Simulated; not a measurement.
# P2ZrH2O6, LDA: a self-consistent calculation at fixed positions

Program: an electronic-structure code (development build), plane waves with its own PAW datasets. The cell is a slab in vacuum. It was generated, and needn't be a real material.

## Input

Lengths are in Å, energies in eV and positions fractional. Keys for the starting density, mixing and convergence are left out.

```yaml
crystal:
  lattice:
    - [5.58635, 0.0, 0.0]
    - [-0.474494, -5.648734, 0.0]
    - [0.0, 0.0, 18.83354235]
  atoms:
    - { symbol: P, position: [0.06772, 0.266105, 0.52334099] }
    - { symbol: P, position: [0.533437, 0.689651, 0.44112433] }
    - { symbol: Zr, position: [0.529988, 0.973196, 0.6065039] }
    - { symbol: H, position: [0.0438, 0.525251, 0.52029083] }
    - { symbol: H, position: [0.544126, 0.426577, 0.43674019] }
    - { symbol: O, position: [0.812836, 0.219729, 0.56024658] }
    - { symbol: O, position: [0.05973, 0.185218, 0.44408309] }
    - { symbol: O, position: [0.272215, 0.166907, 0.55860334] }
    - { symbol: O, position: [0.782683, 0.797625, 0.3934961] }
    - { symbol: O, position: [0.561484, 0.784314, 0.50567519] }
    - { symbol: O, position: [0.311478, 0.794058, 0.40113257] }
kpoints:
  mp_grid: { grid: [3, 3, 1], shift: [0.0, 0.5, 0.0] }
magnetization:
  spin_polarized: false
scf:
  occupations: { method: fermi_dirac }
hamiltonian:
  pseudopotentials: { kind: paw }
  xc: lda
basis:
  ecutwfc: 420
efield:
  axis: 3
  dipole_correction: true
  amplitude: 0.226
```

## Result

- Free energy: -8884.4789 eV per cell, -807.6799 eV per atom (its zero depends on the PAW datasets)
- Energy extrapolated to zero smearing: -8884.2945 eV per cell
- Valence electrons: 60
- k-points at the start of the run: 5
- Spin: not polarised

Electrons near each atom are the smooth valence density's integral over a sphere (radii in Å: P 1.39, Zr 1.40, H 0.66, O 0.95). The spheres may overlap, only waves up to 11 Å⁻¹ are summed, and the values aren't ionic charges.

| Atom | Electrons |
|---|---|
| P 1 | 8.55 |
| P 2 | 8.68 |
| Zr 3 | 9.84 |
| H 4 | 0.67 |
| H 5 | 0.66 |
| O 6 | 5.76 |
| O 7 | 5.65 |
| O 8 | 5.92 |
| O 9 | 5.42 |
| O 10 | 6.08 |
| O 11 | 5.57 |

Long-wave Fourier components of the smooth valence density, as its integral over the cell times exp(-iG·r), in electrons:

| h k l | d, Å | Re | Im |
|---|---|---|---|
| 0 0 1 | 18.834 | -52.5 | 0.94 |
| 0 0 2 | 9.417 | 33.6 | -1.38 |
| 0 0 3 | 6.278 | -11.5 | 1.72 |
| 0 1 0 | 5.649 | 16.2 | 1.62 |
| 1 0 0 | 5.567 | -8.61 | 0.95 |
| 0 1 1 | 5.411 | -4.52 | 4.79 |
| 0 1 -1 | 5.411 | -21.9 | -4.76 |
| 1 0 1 | 5.338 | 5.76 | -4.87 |
| 1 0 -1 | 5.338 | 7.46 | 3.95 |
| 0 1 2 | 4.844 | -8.46 | -11.1 |
| 0 1 -2 | 4.844 | 20.3 | 3.60 |
| 1 0 2 | 4.792 | -0.38 | 5.80 |
| 1 0 -2 | 4.792 | -3.37 | -7.06 |
| 0 0 4 | 4.708 | -5.90 | -2.64 |

This state isn't known to be the ground state.
